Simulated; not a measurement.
# BAg2S4Rb, a composed functional: a self-consistent calculation at fixed positions

Program: an electronic-structure code (development build), plane waves with its own PAW datasets. The cell is a known structure type with other elements put in, then strained and with its atoms displaced. It was generated, and needn't be a real material.

## Input

Lengths are in Å, energies in eV and positions fractional. Keys for the starting density, mixing and convergence are left out.

```yaml
crystal:
  lattice:
    - [-3.219323, 3.253441, 3.754189]
    - [3.285413, -3.407767, 3.941916]
    - [3.378328, 3.566772, -3.885628]
  atoms:
    - { symbol: B, position: [0.499817, 0.511838, 0.993069] }
    - { symbol: Ag, position: [0.740943, 0.236904, 0.493062] }
    - { symbol: Ag, position: [0.281962, 0.766512, 0.506983] }
    - { symbol: S, position: [0.519935, 0.5197, 0.365792] }
    - { symbol: S, position: [0.481811, 0.835146, 0.988391] }
    - { symbol: S, position: [0.159361, 0.151644, 0.640807] }
    - { symbol: S, position: [0.857352, 0.470122, 6.5e-05] }
    - { symbol: Rb, position: [0.992562, 0.994901, 0.988124] }
kpoints:
  mp_grid: { grid: [4, 4, 4], shift: [0.0, 0.5, 0.0] }
magnetization:
  spin_polarized: false
scf:
  occupations: { method: cold, width: 0.0434 }
  lower_state_search: "off"
hamiltonian:
  pseudopotentials: { kind: paw }
  xc: { exchange: rpw86, correlation: pbe }
basis:
  ecutwfc: 420
```

## Result

- Free energy: -22402.5687 eV per cell, -2800.3211 eV per atom (its zero depends on the PAW datasets)
- Energy extrapolated to zero smearing: -22402.5691 eV per cell
- Valence electrons: 74
- k-points at the start of the run: 32
- Spin: not polarised

Electrons near each atom are the smooth valence density's integral over a sphere (radii in Å: B 1.15, Ag 1.40, S 1.32, Rb 1.40). The spheres may overlap, only waves up to 11 Å⁻¹ are summed, and the values aren't ionic charges.

| Atom | Electrons |
|---|---|
| B 1 | 2.48 |
| Ag 2 | 17.94 |
| Ag 3 | 18.02 |
| S 4 | 5.27 |
| S 5 | 5.32 |
| S 6 | 5.27 |
| S 7 | 5.21 |
| Rb 8 | 7.53 |

Long-wave Fourier components of the smooth valence density, as its integral over the cell times exp(-iG·r), in electrons:

| h k l | d, Å | Re | Im |
|---|---|---|---|
| 0 1 -1 | 5.203 | -0.91 | -0.56 |
| 0 1 0 | 5.080 | 3.49 | 0.25 |
| 1 0 0 | 5.000 | -3.35 | 0.38 |
| 1 0 -1 | 4.988 | 3.60 | -0.16 |
| 0 0 1 | 4.878 | -20.2 | 1.02 |
| 1 -1 0 | 4.651 | -20.3 | 2.57 |
| 1 1 -1 | 3.845 | -28.2 | 2.19 |
| 1 -1 1 | 3.405 | 24.9 | -0.58 |
| 1 -1 -1 | 3.329 | 24.9 | -1.30 |
| 1 1 -2 | 3.042 | 29.5 | -10.2 |
| 0 2 -1 | 3.024 | 29.2 | 7.21 |
| 1 1 0 | 2.998 | 29.0 | -9.57 |
| 2 0 -1 | 2.907 | 28.6 | 3.80 |
| 0 1 -2 | 2.897 | 4.31 | 5.38 |

This state isn't known to be the ground state.
